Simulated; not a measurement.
# Y4Pb2Ag10, PBE: a self-consistent calculation at fixed positions

Program: an electronic-structure code (development build), plane waves with its own PAW datasets. The cell is a known structure type with other elements put in, then strained and with its atoms displaced. It was generated, and needn't be a real material.

## Input

Lengths are in Å, energies in eV and positions fractional. Keys for the starting density, mixing and convergence are left out.

```yaml
crystal:
  lattice:
    - [4.475284, -0.039816, -0.046947]
    - [2.311822, -8.407262, -0.092567]
    - [0.095965, -0.075806, -8.908234]
  atoms:
    - { symbol: "Y", position: [0.790923, 0.396207, 0.779388] }
    - { symbol: "Y", position: [0.173847, 0.597123, 0.243958] }
    - { symbol: "Y", position: [0.026969, 0.98443, 0.013983] }
    - { symbol: "Y", position: [0.032398, 0.000984, 0.514255] }
    - { symbol: Pb, position: [0.437699, 0.096457, 0.74556] }
    - { symbol: Pb, position: [0.544962, 0.882903, 0.236441] }
    - { symbol: Ag, position: [0.220984, 0.645791, 0.891407] }
    - { symbol: Ag, position: [0.78995, 0.377724, 0.386606] }
    - { symbol: Ag, position: [0.803868, 0.380186, 0.102973] }
    - { symbol: Ag, position: [0.183198, 0.61403, 0.625989] }
    - { symbol: Ag, position: [0.358136, 0.324744, 0.982077] }
    - { symbol: Ag, position: [0.660792, 0.668497, 0.48006] }
    - { symbol: Ag, position: [0.670857, 0.677205, 0.010194] }
    - { symbol: Ag, position: [0.352002, 0.323023, 0.512327] }
    - { symbol: Ag, position: [0.600972, 0.764996, 0.749803] }
    - { symbol: Ag, position: [0.363985, 0.215431, 0.240346] }
kpoints:
  mp_grid: { grid: [4, 2, 2], shift: [0.0, 0.5, 0.5] }
magnetization:
  spin_polarized: false
scf:
  occupations: { method: fermi_dirac }
  lower_state_search: "off"
hamiltonian:
  pseudopotentials: { kind: paw }
  xc: pbe
basis:
  ecutwfc: 420
```

## Result

- Free energy: -115112.2744 eV per cell, -7194.5172 eV per atom (its zero depends on the PAW datasets)
- Energy extrapolated to zero smearing: -115112.1406 eV per cell
- Valence electrons: 262
- k-points at the start of the run: 8
- Spin: not polarised

Electrons near each atom are the smooth valence density's integral over a sphere (radii in Å: Y 1.40, Pb 1.40, Ag 1.40). The spheres may overlap, only waves up to 11 Å⁻¹ are summed, and the values aren't ionic charges.

| Atom | Electrons |
|---|---|
| Y 1 | 8.87 |
| Y 2 | 8.84 |
| Y 3 | 8.77 |
| Y 4 | 8.72 |
| Pb 5 | 12.25 |
| Pb 6 | 12.30 |
| Ag 7 | 18.56 |
| Ag 8 | 18.39 |
| Ag 9 | 18.44 |
| Ag 10 | 18.38 |
| Ag 11 | 18.43 |
| Ag 12 | 18.32 |
| Ag 13 | 18.56 |
| Ag 14 | 18.35 |
| Ag 15 | 18.40 |
| Ag 16 | 18.25 |

Long-wave Fourier components of the smooth valence density, as its integral over the cell times exp(-iG·r), in electrons:

| h k l | d, Å | Re | Im |
|---|---|---|---|
| 0 0 1 | 8.906 | 6.12 | 1.49 |
| 0 1 0 | 8.386 | -54.0 | 3.13 |
| 0 1 1 | 6.156 | -34.1 | 2.08 |
| 0 1 -1 | 6.056 | 34.1 | 3.73 |
| 0 0 2 | 4.453 | 19.4 | -1.69 |
| 1 1 0 | 4.342 | -25.7 | -7.60 |
| 1 0 0 | 4.304 | -38.5 | -3.17 |
| 0 2 0 | 4.193 | -41.7 | -1.57 |
| 0 1 2 | 3.960 | -29.3 | -8.25 |
| 1 1 1 | 3.941 | -11.1 | 3.90 |
| 0 1 -2 | 3.906 | -27.3 | 2.23 |
| 1 0 1 | 3.900 | 13.8 | -2.74 |
| 1 1 -1 | 3.865 | 16.0 | -6.48 |
| 1 0 -1 | 3.851 | -16.2 | 3.22 |

This state isn't known to be the ground state.
